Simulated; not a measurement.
# SrFeO2, a composed functional: a self-consistent calculation at fixed positions

Program: an electronic-structure code (development build), plane waves with its own PAW datasets. The cell matches entry 4124111 of the Crystallography Open Database, at 1.022 times its volume per atom.

## Input

Lengths are in Å, energies in eV and positions fractional. Keys for the starting density, mixing and convergence are left out.

```yaml
crystal:
  lattice:
    - [4.01943932, 0.0, 0.0]
    - [0.0, 4.01943932, 0.0]
    - [0.0, 0.0, 3.49950964]
  atoms:
    - { symbol: Sr, position: [0.5, 0.5, 0.5] }
    - { symbol: Fe, position: [0.0, 0.0, 0.0], spin: 4.0 }
    - { symbol: O, position: [0.5, 0.0, 0.0] }
    - { symbol: O, position: [0.0, 0.5, 0.0] }
kpoints:
  mp_grid: { grid: [3, 3, 3], shift: [0, 0, 0] }
magnetization:
  spin_polarized: true
scf:
  occupations: { method: methfessel_paxton, width: 0.0504 }
hamiltonian:
  pseudopotentials: { kind: paw }
  xc: { exchange: pbe, correlation: pbe, exx: { coeff: 0.225 } }
basis:
  ecutwfc: 420
```

## Result

The hybrid ran on the mesh above. Its free energy and density were then corrected to a 5×5×5 mesh, by adding the change that a PBE run showed between the two meshes.

- Free energy: -9163.7582 eV per cell, -2290.9396 eV per atom (its zero depends on the PAW datasets)
- Valence electrons: 38
- k-points at the start of the run: 6
- Spin: collinear
- Total spin moment of the cell: about 4.4 μB

Electrons near each atom are the smooth valence density's integral over a sphere (radii in Å: Sr 1.40, Fe 1.40, O 0.95). The spheres may overlap, only waves up to 11 Å⁻¹ are summed, and the values aren't ionic charges. The spin moments are the program's own, from other spheres that don't overlap.

| Atom | Electrons | Spin moment, μB |
|---|---|---|
| Sr 1 | 8.08 | -0.01 |
| Fe 2 | 15.59 | 3.46 |
| O 3 | 5.73 | 0.15 |
| O 4 | 5.73 | 0.15 |

Long-wave Fourier components of the smooth valence density, as its integral over the cell times exp(-iG·r), in electrons:

| h k l | d, Å | Re | Im |
|---|---|---|---|
| 0 1 0 | 4.019 | 6.61 | 0.00 |
| 1 0 0 | 4.019 | 6.61 | 0.00 |
| 0 0 1 | 3.499 | 16.6 | 0.00 |
| 1 1 0 | 2.842 | 6.47 | 0.00 |
| 1 -1 0 | 2.842 | 6.47 | 0.00 |
| 0 1 1 | 2.639 | 14.3 | 0.00 |
| 0 1 -1 | 2.639 | 14.3 | 0.00 |
| 1 0 1 | 2.639 | 14.3 | 0.00 |
| 1 0 -1 | 2.639 | 14.3 | 0.00 |
| 1 1 1 | 2.206 | -0.63 | 0.00 |
| 1 1 -1 | 2.206 | -0.63 | 0.00 |
| 1 -1 1 | 2.206 | -0.63 | 0.00 |
| 1 -1 -1 | 2.206 | -0.63 | 0.00 |
| 0 2 0 | 2.010 | 17.0 | 0.00 |

This state isn't known to be the ground state.
